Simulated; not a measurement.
# Cr2O4H2Cu2Cl4, a composed functional +U: a self-consistent calculation at fixed positions

Program: an electronic-structure code (development build), plane waves with its own PAW datasets. The cell is a stack of two films. It was generated, and needn't be a real material.

## Input

Lengths are in Å, energies in eV and positions fractional. Keys for the starting density, mixing and convergence are left out.

```yaml
crystal:
  lattice:
    - [3.081705, 0.003457, -0.021878]
    - [-1.536437, 3.928289, -0.02096]
    - [-0.113144, -0.129154, 15.904443]
  atoms:
    - { symbol: Cr, position: [0.966703, 0.766939, 0.030755], spin: 3.0 }
    - { symbol: Cr, position: [0.433205, 0.684285, 0.203858], spin: 3.0 }
    - { symbol: O, position: [0.859694, 0.491301, 0.144331] }
    - { symbol: O, position: [0.269166, 0.395109, 0.304436] }
    - { symbol: O, position: [0.61346, 0.956099, 0.100294] }
    - { symbol: O, position: [0.022327, 0.861481, 0.274572] }
    - { symbol: H, position: [0.672068, 0.196907, 0.108636] }
    - { symbol: H, position: [0.101326, 0.097252, 0.287088] }
    - { symbol: Cu, position: [0.622137, 0.983003, 0.502963], spin: 1.0 }
    - { symbol: Cu, position: [0.178302, 0.05479, 0.8405], spin: 1.0 }
    - { symbol: Cl, position: [0.987984, 0.72881, 0.440669] }
    - { symbol: Cl, position: [0.544167, 0.793142, 0.755124] }
    - { symbol: Cl, position: [0.152698, 0.224255, 0.590496] }
    - { symbol: Cl, position: [0.759274, 0.242061, 0.91162] }
kpoints:
  mp_grid: { grid: [6, 5, 2], shift: [0.0, 0.0, 0.0] }
magnetization:
  spin_polarized: true
scf:
  occupations: { method: fermi_dirac }
hamiltonian:
  pseudopotentials: { kind: paw }
  xc:
    exchange: { pbe: { weight: 1.0, kappa: 1.108, mu: 0.1027 } }
    correlation: pbesol
  hubbard:
    projectors: all-electron-ortho-atomic
    sites:
      - { species: Cr, l: d, u_eff: 4.72 }
      - { species: Cu, l: d, u_eff: 5.1 }
basis:
  ecutwfc: 420
```

## Result

- Free energy: -26328.9424 eV per cell, -1880.6387 eV per atom (its zero depends on the PAW datasets)
- Energy extrapolated to zero smearing: -26328.8866 eV per cell
- Valence electrons: 120
- k-points at the start of the run: 32
- Spin: collinear
- Total spin moment of the cell: about 6.3 μB

Electrons near each atom are the smooth valence density's integral over a sphere (radii in Å: Cr 1.40, O 0.95, H 0.66, Cu 1.40, Cl 1.28). The spheres may overlap, only waves up to 11 Å⁻¹ are summed, and the values aren't ionic charges. The spin moments are the program's own, from other spheres that don't overlap.

| Atom | Electrons | Spin moment, μB |
|---|---|---|
| Cr 1 | 13.23 | 3.01 |
| Cr 2 | 14.07 | 2.38 |
| O 3 | 5.78 | -0.11 |
| O 4 | 5.47 | -0.52 |
| O 5 | 5.96 | -0.03 |
| O 6 | 5.82 | -0.15 |
| H 7 | 1.18 | 0.00 |
| H 8 | 1.28 | 0.00 |
| Cu 9 | 19.21 | 0.36 |
| Cu 10 | 19.31 | -0.04 |
| Cl 11 | 6.37 | 0.11 |
| Cl 12 | 6.19 | -0.02 |
| Cl 13 | 6.24 | 0.13 |
| Cl 14 | 6.54 | -0.02 |

Long-wave Fourier components of the smooth valence density, as its integral over the cell times exp(-iG·r), in electrons:

| h k l | d, Å | Re | Im |
|---|---|---|---|
| 0 0 1 | 15.902 | 8.67 | -9.22 |
| 0 0 2 | 7.951 | 5.10 | 2.19 |
| 0 0 3 | 5.301 | -35.6 | 5.04 |
| 0 0 4 | 3.975 | 12.9 | -16.4 |
| 0 1 0 | 3.930 | 29.4 | 17.6 |
| 0 1 -1 | 3.829 | -24.5 | -14.3 |
| 0 1 1 | 3.800 | 12.6 | 25.0 |
| 0 1 -2 | 3.546 | 2.62 | -12.4 |
| 0 1 2 | 3.500 | 26.6 | 12.8 |
| 0 1 -3 | 3.182 | -37.0 | 3.12 |
| 0 0 5 | 3.180 | -7.98 | -17.6 |
| 0 1 3 | 3.132 | -9.74 | 0.15 |
| 1 0 0 | 2.871 | 2.27 | -1.43 |
| 1 -1 0 | 2.867 | 3.31 | 2.72 |

This state isn't known to be the ground state.
